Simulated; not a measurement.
# Bi4As4Pr4, PBE: a self-consistent calculation at fixed positions

Program: an electronic-structure code (development build), plane waves with its own PAW datasets. The cell is a known structure type with other elements put in, then strained and with its atoms displaced. It was generated, and needn't be a real material.

## Input

Lengths are in Å, energies in eV and positions fractional. Keys for the starting density, mixing and convergence are left out.

```yaml
crystal:
  lattice:
    - [8.040342, 0.014578, 0.151639]
    - [0.008603, 4.835529, -0.045172]
    - [0.161007, -0.081271, 9.038014]
  atoms:
    - { symbol: Bi, position: [0.356152, 0.709071, 0.071265] }
    - { symbol: Bi, position: [0.163875, 0.279751, 0.560438] }
    - { symbol: Bi, position: [0.812507, 0.770144, 0.423326] }
    - { symbol: Bi, position: [0.628024, 0.232471, 0.948247] }
    - { symbol: As, position: [0.734728, 0.732587, 0.10131] }
    - { symbol: As, position: [0.771908, 0.246417, 0.635394] }
    - { symbol: As, position: [0.236459, 0.746426, 0.383172] }
    - { symbol: As, position: [0.288851, 0.241868, 0.907419] }
    - { symbol: Pr, position: [0.453023, 0.790325, 0.697616] }
    - { symbol: Pr, position: [0.977402, 0.233536, 0.173519] }
    - { symbol: Pr, position: [0.972113, 0.750868, 0.834251] }
    - { symbol: Pr, position: [0.51464, 0.250055, 0.314024] }
kpoints:
  mp_grid: { grid: [3, 4, 2], shift: [0.5, 0.0, 0.0] }
magnetization:
  spin_polarized: false
scf:
  occupations: { method: fermi_dirac }
  lower_state_search: "off"
hamiltonian:
  pseudopotentials: { kind: paw }
  xc: pbe
basis:
  ecutwfc: 420
```

## Result

- Free energy: -96751.2673 eV per cell, -8062.6056 eV per atom (its zero depends on the PAW datasets)
- Energy extrapolated to zero smearing: -96750.2325 eV per cell
- Valence electrons: 172
- k-points at the start of the run: 14
- Spin: not polarised

Electrons near each atom are the smooth valence density's integral over a sphere (radii in Å: Bi 1.40, As 1.40, Pr 1.40). The spheres may overlap, only waves up to 11 Å⁻¹ are summed, and the values aren't ionic charges.

| Atom | Electrons |
|---|---|
| Bi 1 | 12.88 |
| Bi 2 | 12.82 |
| Bi 3 | 12.82 |
| Bi 4 | 12.89 |
| As 5 | 14.05 |
| As 6 | 13.84 |
| As 7 | 13.90 |
| As 8 | 14.01 |
| Pr 9 | 10.35 |
| Pr 10 | 10.36 |
| Pr 11 | 10.34 |
| Pr 12 | 10.36 |

Long-wave Fourier components of the smooth valence density, as its integral over the cell times exp(-iG·r), in electrons:

| h k l | d, Å | Re | Im |
|---|---|---|---|
| 0 0 1 | 9.032 | 6.75 | -2.30 |
| 1 0 0 | 8.036 | -6.96 | 1.64 |
| 1 0 1 | 6.116 | -12.5 | 2.77 |
| 1 0 -1 | 5.897 | -16.1 | 2.40 |
| 0 1 0 | 4.835 | 0.19 | -0.47 |
| 0 0 2 | 4.516 | 16.2 | 0.51 |
| 0 1 -1 | 4.296 | -19.8 | -3.76 |
| 0 1 1 | 4.230 | 16.9 | 2.16 |
| 1 1 0 | 4.150 | -0.65 | 5.30 |
| 1 -1 0 | 4.135 | -0.78 | 2.67 |
| 2 0 0 | 4.018 | -31.0 | 10.3 |
| 1 0 2 | 4.000 | 16.4 | -6.52 |
| 1 0 -2 | 3.877 | -20.3 | -1.33 |
| 1 -1 1 | 3.810 | 10.3 | -10.3 |

This state isn't known to be the ground state.
